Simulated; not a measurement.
# OsO3Tl, r2SCAN: a self-consistent calculation at fixed positions

Program: an electronic-structure code (development build), plane waves with its own PAW datasets. The cell is a known structure type with other elements put in, at an estimated volume. It was generated, and needn't be a real material.

## Input

Lengths are in Å, energies in eV and positions fractional. Keys for the starting density, mixing and convergence are left out.

```yaml
crystal:
  lattice:
    - [3.99483753, 0.0, 0.0]
    - [0.0, 3.99483753, 0.0]
    - [0.0, 0.0, 3.99483753]
  atoms:
    - { symbol: Os, position: [0.0, 0.0, 0.0], spin: 3.0 }
    - { symbol: O, position: [0.5, 0.0, 0.0] }
    - { symbol: O, position: [0.0, 0.5, 0.0] }
    - { symbol: O, position: [0.0, 0.0, 0.5] }
    - { symbol: Tl, position: [0.5, 0.5, 0.5] }
kpoints:
  mp_grid: { grid: [5, 5, 5], shift: [0.0, 0.0, 0.0] }
magnetization:
  spin_polarized: true
scf:
  occupations: { method: fermi_dirac, width: 0.0201 }
hamiltonian:
  pseudopotentials: { kind: paw }
  xc: r2scan
basis:
  ecutwfc: 500
```

## Result

- Free energy: -24558.4843 eV per cell, -4911.6969 eV per atom (its zero depends on the PAW datasets)
- Energy extrapolated to zero smearing: -24558.4827 eV per cell
- Valence electrons: 47
- k-points at the start of the run: 10
- Spin: collinear
- Total spin moment of the cell: about 1.1 μB

Electrons near each atom are the smooth valence density's integral over a sphere (radii in Å: Os 1.40, O 0.95, Tl 1.40). The spheres may overlap, only waves up to 11 Å⁻¹ are summed, and the values aren't ionic charges. The spin moments are the program's own, from other spheres that don't overlap.

| Atom | Electrons | Spin moment, μB |
|---|---|---|
| Os 1 | 15.17 | 0.54 |
| O 2 | 5.71 | 0.12 |
| O 3 | 5.71 | 0.12 |
| O 4 | 5.71 | 0.12 |
| Tl 5 | 11.20 | -0.02 |

Long-wave Fourier components of the smooth valence density, as its integral over the cell times exp(-iG·r), in electrons:

| h k l | d, Å | Re | Im |
|---|---|---|---|
| 0 0 1 | 3.995 | 7.36 | 0.00 |
| 0 1 0 | 3.995 | 7.36 | 0.00 |
| 1 0 0 | 3.995 | 7.36 | 0.00 |
| 0 1 1 | 2.825 | 10.5 | 0.00 |
| 0 1 -1 | 2.825 | 10.5 | 0.00 |
| 1 0 1 | 2.825 | 10.5 | 0.00 |
| 1 0 -1 | 2.825 | 10.5 | 0.00 |
| 1 1 0 | 2.825 | 10.5 | 0.00 |
| 1 -1 0 | 2.825 | 10.5 | 0.00 |
| 1 1 1 | 2.306 | -9.19 | 0.00 |
| 1 1 -1 | 2.306 | -9.19 | 0.00 |
| 1 -1 1 | 2.306 | -9.19 | 0.00 |
| 1 -1 -1 | 2.306 | -9.19 | 0.00 |
| 0 0 2 | 1.997 | 17.9 | 0.00 |

This state isn't known to be the ground state.
